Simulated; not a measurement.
# O7Sc2Si2, PBEsol: a self-consistent calculation at fixed positions

Program: an electronic-structure code (development build), plane waves with its own PAW datasets. The cell matches entry 1528085 of the Crystallography Open Database, at 0.966 times its volume per atom.

## Input

Lengths are in Å, energies in eV and positions fractional. Keys for the starting density, mixing and convergence are left out.

```yaml
crystal:
  lattice:
    - [3.21394117, 4.19991882, 0.0]
    - [3.21394117, -4.19991882, 0.0]
    - [1.02294563, 0.0, -4.51344489]
  atoms:
    - { symbol: O, position: [0.3934, 0.0782, 0.7863] }
    - { symbol: O, position: [0.9218, 0.6066, 0.2137] }
    - { symbol: O, position: [0.6066, 0.9218, 0.2137] }
    - { symbol: O, position: [0.0782, 0.3934, 0.7863] }
    - { symbol: O, position: [0.0, 0.0, 0.5] }
    - { symbol: O, position: [0.3934, 0.3934, 0.2792] }
    - { symbol: O, position: [0.6066, 0.6066, 0.7208] }
    - { symbol: Sc, position: [0.30944, 0.69056, 0.0] }
    - { symbol: Sc, position: [0.69056, 0.30944, 0.0] }
    - { symbol: Si, position: [0.22379, 0.22379, 0.59156] }
    - { symbol: Si, position: [0.77621, 0.77621, 0.40844] }
kpoints:
  mp_grid: { grid: [4, 4, 4], shift: [0.5, 0.5, 0.5] }
magnetization:
  spin_polarized: false
scf:
  occupations: { method: fermi_dirac }
  lower_state_search: "off"
hamiltonian:
  pseudopotentials: { kind: paw }
  xc: pbesol
basis:
  ecutwfc: 420
```

## Result

- Free energy: -9409.2760 eV per cell, -855.3887 eV per atom (its zero depends on the PAW datasets)
- Energy extrapolated to zero smearing: -9409.2760 eV per cell
- Valence electrons: 72
- k-points at the start of the run: 20
- Spin: not polarised

Electrons near each atom are the smooth valence density's integral over a sphere (radii in Å: O 0.95, Sc 1.40, Si 1.40). The spheres may overlap, only waves up to 11 Å⁻¹ are summed, and the values aren't ionic charges.

| Atom | Electrons |
|---|---|
| O 1 | 5.87 |
| O 2 | 5.87 |
| O 3 | 5.87 |
| O 4 | 5.87 |
| O 5 | 6.03 |
| O 6 | 5.90 |
| O 7 | 5.90 |
| Sc 8 | 10.06 |
| Sc 9 | 10.06 |
| Si 10 | 7.68 |
| Si 11 | 7.68 |

Long-wave Fourier components of the smooth valence density, as its integral over the cell times exp(-iG·r), in electrons:

| h k l | d, Å | Re | Im |
|---|---|---|---|
| 0 1 0 | 5.024 | -7.55 | 0.00 |
| 1 0 0 | 5.024 | -7.55 | 0.00 |
| 0 0 1 | 4.513 | 10.4 | 0.00 |
| 1 -1 0 | 4.200 | -0.35 | 0.00 |
| 0 1 1 | 3.699 | -2.95 | 0.00 |
| 1 0 1 | 3.699 | -2.95 | 0.00 |
| 1 1 0 | 3.134 | -0.68 | 0.00 |
| 0 1 -1 | 3.096 | -13.4 | 0.00 |
| 1 0 -1 | 3.096 | -13.4 | 0.00 |
| 1 -1 1 | 3.075 | -19.0 | 0.00 |
| 1 -1 -1 | 3.075 | -19.0 | 0.00 |
| 1 1 1 | 2.891 | 16.6 | 0.00 |
| 1 -2 0 | 2.557 | 6.30 | 0.00 |
| 2 -1 0 | 2.557 | 6.30 | 0.00 |

This state isn't known to be the ground state.
